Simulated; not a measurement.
# C8Zr4, a composed functional: a self-consistent calculation at fixed positions

Program: an electronic-structure code (development build), plane waves with its own PAW datasets. The cell is a known structure type with other elements put in, then strained and with its atoms displaced. It was generated, and needn't be a real material.

## Input

Lengths are in Å, energies in eV and positions fractional. Keys for the starting density, mixing and convergence are left out.

```yaml
crystal:
  lattice:
    - [2.254977, 3.875097, -0.003815]
    - [-2.24072, 3.866865, -0.014556]
    - [0.017417, -0.017198, 7.367105]
  atoms:
    - { symbol: C, position: [0.820755, 0.844756, 0.257272] }
    - { symbol: C, position: [0.1768, 0.648852, 0.743061] }
    - { symbol: C, position: [0.342034, 0.837713, 0.251352] }
    - { symbol: C, position: [0.176666, 0.158998, 0.738025] }
    - { symbol: C, position: [0.826929, 0.364633, 0.246308] }
    - { symbol: C, position: [0.673347, 0.175346, 0.754777] }
    - { symbol: Zr, position: [0.320589, 0.345865, 0.050441] }
    - { symbol: Zr, position: [0.662119, 0.652072, 0.568925] }
    - { symbol: Zr, position: [0.327401, 0.33689, 0.441334] }
    - { symbol: Zr, position: [0.668405, 0.66656, 0.94658] }
    - { symbol: C, position: [0.004053, 0.990527, 0.998497] }
    - { symbol: C, position: [0.020456, 0.97732, 0.501523] }
kpoints:
  mp_grid: { grid: [5, 5, 3], shift: [0.0, 0.0, 0.0] }
magnetization:
  spin_polarized: false
scf:
  occupations: { method: fermi_dirac }
  lower_state_search: "off"
hamiltonian:
  pseudopotentials: { kind: paw }
  xc: { exchange: r2scan, correlation: pbesol }
basis:
  ecutwfc: 500
```

## Result

- Free energy: -18803.9629 eV per cell, -1566.9969 eV per atom (its zero depends on the PAW datasets)
- Energy extrapolated to zero smearing: -18803.8503 eV per cell
- Valence electrons: 80
- k-points at the start of the run: 38
- Spin: not polarised

Electrons near each atom are the smooth valence density's integral over a sphere (radii in Å: C 1.06, Zr 1.40). The spheres may overlap, only waves up to 11 Å⁻¹ are summed, and the values aren't ionic charges.

| Atom | Electrons |
|---|---|
| C 1 | 3.46 |
| C 2 | 3.50 |
| C 3 | 3.47 |
| C 4 | 3.49 |
| C 5 | 3.47 |
| C 6 | 3.48 |
| Zr 7 | 10.35 |
| Zr 8 | 10.35 |
| Zr 9 | 10.32 |
| Zr 10 | 10.38 |
| C 11 | 3.42 |
| C 12 | 3.44 |

Long-wave Fourier components of the smooth valence density, as its integral over the cell times exp(-iG·r), in electrons:

| h k l | d, Å | Re | Im |
|---|---|---|---|
| 0 0 1 | 7.367 | 0.14 | 0.87 |
| 1 0 0 | 3.894 | -6.74 | -0.82 |
| 0 1 0 | 3.881 | -8.54 | 0.58 |
| 1 1 0 | 3.871 | -6.61 | -0.69 |
| 0 0 2 | 3.683 | 10.9 | -0.77 |
| 1 0 1 | 3.445 | -3.55 | 0.35 |
| 0 1 -1 | 3.443 | 3.25 | 0.62 |
| 1 0 -1 | 3.440 | 3.81 | 1.03 |
| 1 1 -1 | 3.433 | -4.46 | -0.39 |
| 0 1 1 | 3.425 | -3.45 | -0.08 |
| 1 1 1 | 3.420 | 3.07 | 1.07 |
| 0 1 -2 | 2.681 | -6.57 | -0.83 |
| 1 0 2 | 2.678 | -4.46 | -1.23 |
| 1 1 -2 | 2.675 | -3.34 | 0.96 |

This state isn't known to be the ground state.
